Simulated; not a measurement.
# Rb2Cu2U2S6, r2SCAN: a self-consistent calculation at fixed positions

Program: an electronic-structure code (development build), plane waves with its own PAW datasets. The cell is a known structure type with other elements put in, at an estimated volume. It was generated, and needn't be a real material.

## Input

Lengths are in Å, energies in eV and positions fractional. Keys for the starting density, mixing and convergence are left out.

```yaml
crystal:
  lattice:
    - [4.028442, 0.0, 0.0]
    - [2.014221, -7.306273, 0.0]
    - [0.0, 0.0, -10.394176]
  atoms:
    - { symbol: Rb, position: [0.7418, 0.5164, 0.75] }
    - { symbol: Rb, position: [0.2582, 0.4836, 0.25] }
    - { symbol: Cu, position: [0.46517, 0.06966, 0.75] }
    - { symbol: Cu, position: [0.53483, 0.93034, 0.25] }
    - { symbol: U, position: [0.0, 0.0, 0.0] }
    - { symbol: U, position: [0.0, 0.0, 0.5] }
    - { symbol: S, position: [0.05873, 0.88254, 0.75] }
    - { symbol: S, position: [0.94127, 0.11746, 0.25] }
    - { symbol: S, position: [0.37895, 0.2421, 0.94161] }
    - { symbol: S, position: [0.62105, 0.7579, 0.44161] }
    - { symbol: S, position: [0.62105, 0.7579, 0.05839] }
    - { symbol: S, position: [0.37895, 0.2421, 0.55839] }
kpoints:
  mp_grid: { grid: [5, 3, 2], shift: [0.5, 0.0, 0.5] }
magnetization:
  spin_polarized: false
scf:
  occupations: { method: fermi_dirac, width: 0.0158 }
  lower_state_search: standard
hamiltonian:
  pseudopotentials: { kind: paw }
  xc: r2scan
basis:
  ecutwfc: 500
```

## Result

- Free energy: -53467.2929 eV per cell, -4455.6077 eV per atom (its zero depends on the PAW datasets)
- Energy extrapolated to zero smearing: -53467.2820 eV per cell
- Valence electrons: 120
- k-points at the start of the run: 8
- Spin: not polarised

Electrons near each atom are the smooth valence density's integral over a sphere (radii in Å: Rb 1.40, Cu 1.40, U 1.40, S 1.32). The spheres may overlap, only waves up to 11 Å⁻¹ are summed, and the values aren't ionic charges.

| Atom | Electrons |
|---|---|
| Rb 1 | 7.46 |
| Rb 2 | 7.46 |
| Cu 3 | 18.61 |
| Cu 4 | 18.61 |
| U 5 | 10.84 |
| U 6 | 10.84 |
| S 7 | 5.46 |
| S 8 | 5.46 |
| S 9 | 5.40 |
| S 10 | 5.40 |
| S 11 | 5.40 |
| S 12 | 5.40 |

Long-wave Fourier components of the smooth valence density, as the integral over the cell of the density times exp(-iG·r), in electrons:

| h k l | d, Å | Re | Im |
|---|---|---|---|
| 0 1 0 | 7.306 | 49.6 | 0.00 |
| 0 1 1 | 5.977 | 13.9 | 0.00 |
| 0 1 -1 | 5.977 | -13.9 | 0.00 |
| 0 0 2 | 5.197 | -23.3 | 0.00 |
| 0 1 2 | 4.235 | -6.85 | 0.00 |
| 0 1 -2 | 4.235 | -6.85 | 0.00 |
| 1 0 0 | 3.884 | -20.5 | 0.00 |
| 1 1 0 | 3.884 | -20.5 | 0.00 |
| 0 2 0 | 3.653 | 31.2 | 0.00 |
| 1 0 1 | 3.638 | 2.49 | 0.00 |
| 1 0 -1 | 3.638 | -2.49 | 0.00 |
| 1 1 1 | 3.638 | -2.49 | 0.00 |
| 1 1 -1 | 3.638 | 2.49 | 0.00 |
| 0 2 1 | 3.446 | 19.6 | 0.00 |

This state isn't known to be the ground state.
